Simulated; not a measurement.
# Na2MgC2O6, PBE: a self-consistent calculation at fixed positions

Program: an electronic-structure code (development build), plane waves with its own PAW datasets. The cell is strained, with displaced atoms. It was generated, and needn't be a real material.

## Input

Lengths are in Å, energies in eV and positions fractional. Keys for the starting density, mixing and convergence are left out.

```yaml
crystal:
  lattice:
    - [5.09367, 0.003408, 0.020282]
    - [-2.543883, 4.39657, -0.010936]
    - [-2.523408, 1.463368, 5.55217]
  atoms:
    - { symbol: Na, position: [0.203772, 0.81062, 0.585984] }
    - { symbol: Na, position: [0.797352, 0.192828, 0.413136] }
    - { symbol: Mg, position: [0.992412, 0.987006, 0.994691] }
    - { symbol: C, position: [0.399928, 0.581464, 0.22629] }
    - { symbol: C, position: [0.59023, 0.409945, 0.768998] }
    - { symbol: O, position: [0.719738, 0.683814, 0.2412] }
    - { symbol: O, position: [0.334199, 0.793799, 0.241796] }
    - { symbol: O, position: [0.211636, 0.294017, 0.23057] }
    - { symbol: O, position: [0.308927, 0.316566, 0.766747] }
    - { symbol: O, position: [0.678774, 0.214139, 0.772224] }
    - { symbol: O, position: [0.800624, 0.711466, 0.776339] }
kpoints:
  mp_grid: { grid: [4, 4, 3], shift: [0.5, 0.5, 0.0] }
magnetization:
  spin_polarized: false
scf:
  occupations: { method: fermi_dirac }
  lower_state_search: "off"
hamiltonian:
  pseudopotentials: { kind: paw }
  xc: pbe
basis:
  ecutwfc: 420
```

## Result

- Free energy: -8808.3877 eV per cell, -800.7625 eV per atom (its zero depends on the PAW datasets)
- Energy extrapolated to zero smearing: -8808.3877 eV per cell
- Valence electrons: 72
- k-points at the start of the run: 24
- Spin: not polarised

Electrons near each atom are the smooth valence density's integral over a sphere (radii in Å: Na 1.40, Mg 1.40, C 1.06, O 0.95). The spheres may overlap, only waves up to 11 Å⁻¹ are summed, and the values aren't ionic charges.

| Atom | Electrons |
|---|---|
| Na 1 | 8.27 |
| Na 2 | 8.28 |
| Mg 3 | 9.40 |
| C 4 | 5.40 |
| C 5 | 5.83 |
| O 6 | 5.82 |
| O 7 | 5.91 |
| O 8 | 5.96 |
| O 9 | 6.01 |
| O 10 | 5.99 |
| O 11 | 5.89 |

Long-wave Fourier components of the smooth valence density, as the integral over the cell of the density times exp(-iG·r), in electrons:

| h k l | d, Å | Re | Im |
|---|---|---|---|
| 0 0 1 | 5.562 | -0.55 | 0.16 |
| 1 0 0 | 4.271 | 3.00 | 0.69 |
| 0 1 0 | 4.253 | 4.44 | 0.54 |
| 1 -1 -1 | 4.252 | 3.58 | -0.72 |
| 1 -1 0 | 3.907 | 7.39 | -1.30 |
| 0 1 1 | 3.890 | 7.11 | 0.55 |
| 1 0 -1 | 3.888 | 7.83 | 0.73 |
| 1 0 1 | 3.041 | -0.41 | 0.69 |
| 0 1 -1 | 3.027 | -1.81 | -0.05 |
| 1 -1 -2 | 3.018 | -2.29 | 0.10 |
| 0 0 2 | 2.781 | -15.8 | 1.92 |
| 1 -1 1 | 2.669 | 28.5 | -0.06 |
| 0 1 2 | 2.658 | 26.2 | 0.98 |
| 1 0 -2 | 2.653 | 28.5 | -0.02 |

This state isn't known to be the ground state.
